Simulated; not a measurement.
# Ca8O2Sb4, PBE: a self-consistent calculation at fixed positions

Program: an electronic-structure code (development build), plane waves with its own PAW datasets. The cell is a slab in vacuum. It was generated, and needn't be a real material.

## Input

Lengths are in Å, energies in eV and positions fractional. Keys for the starting density, mixing and convergence are left out.

```yaml
crystal:
  lattice:
    - [8.920898, 0.0, 0.0]
    - [1.285192, -4.510425, 0.0]
    - [0.0, 0.0, 16.274549]
  atoms:
    - { symbol: Ca, position: [0.04242, 0.971286, 0.082538] }
    - { symbol: Ca, position: [0.19598, 0.908364, 0.356819] }
    - { symbol: Ca, position: [0.120263, 0.363009, 0.195871] }
    - { symbol: Ca, position: [0.274683, 0.348912, 0.487837] }
    - { symbol: Ca, position: [0.370817, 0.259052, 0.02391] }
    - { symbol: Ca, position: [0.490779, 0.366476, 0.295576] }
    - { symbol: Ca, position: [0.719291, 0.68602, 0.118917] }
    - { symbol: Ca, position: [0.886984, 0.587853, 0.403177] }
    - { symbol: O, position: [0.093032, 0.499411, 0.070117] }
    - { symbol: O, position: [0.175691, 0.403408, 0.351714] }
    - { symbol: Sb, position: [0.859852, 0.110198, 0.267284] }
    - { symbol: Sb, position: [0.039038, 0.044153, 0.522168] }
    - { symbol: Sb, position: [0.344508, 0.827431, 0.173536] }
    - { symbol: Sb, position: [0.550768, 0.705558, 0.454025] }
kpoints:
  mp_grid: { grid: [2, 4, 1], shift: [0.0, 0.5, 0.0] }
magnetization:
  spin_polarized: false
scf:
  occupations: { method: fermi_dirac }
  lower_state_search: "off"
hamiltonian:
  pseudopotentials: { kind: paw }
  xc: pbe
basis:
  ecutwfc: 420
```

## Result

- Free energy: -41617.0295 eV per cell, -2972.6450 eV per atom (its zero depends on the PAW datasets)
- Energy extrapolated to zero smearing: -41616.8570 eV per cell
- Valence electrons: 152
- k-points at the start of the run: 4
- Spin: not polarised

Electrons near each atom are the smooth valence density's integral over a sphere (radii in Å: Ca 1.40, O 0.95, Sb 1.40). The spheres may overlap, only waves up to 11 Å⁻¹ are summed, and the values aren't ionic charges.

| Atom | Electrons |
|---|---|
| Ca 1 | 8.61 |
| Ca 2 | 8.62 |
| Ca 3 | 8.74 |
| Ca 4 | 8.49 |
| Ca 5 | 8.31 |
| Ca 6 | 8.42 |
| Ca 7 | 8.29 |
| Ca 8 | 8.42 |
| O 9 | 5.62 |
| O 10 | 5.59 |
| Sb 11 | 13.18 |
| Sb 12 | 13.13 |
| Sb 13 | 13.33 |
| Sb 14 | 13.09 |

Long-wave Fourier components of the smooth valence density, as its integral over the cell times exp(-iG·r), in electrons:

| h k l | d, Å | Re | Im |
|---|---|---|---|
| 0 0 1 | 16.274 | -19.9 | -82.4 |
| 1 0 0 | 8.579 | 15.8 | -26.5 |
| 0 0 2 | 8.137 | 14.5 | -5.25 |
| 1 0 1 | 7.589 | -13.5 | -7.98 |
| 1 0 -1 | 7.589 | 6.41 | 4.58 |
| 1 0 2 | 5.904 | -5.67 | -16.7 |
| 1 0 -2 | 5.904 | 7.90 | -2.26 |
| 0 0 3 | 5.425 | -18.5 | -19.7 |
| 1 0 3 | 4.585 | -4.00 | 6.55 |
| 1 0 -3 | 4.585 | 4.19 | 2.07 |
| 1 1 0 | 4.537 | 4.38 | -15.2 |
| 0 1 0 | 4.510 | 2.54 | -0.47 |
| 1 1 1 | 4.370 | -15.9 | 6.29 |
| 1 1 -1 | 4.370 | -1.33 | 16.7 |

This state isn't known to be the ground state.
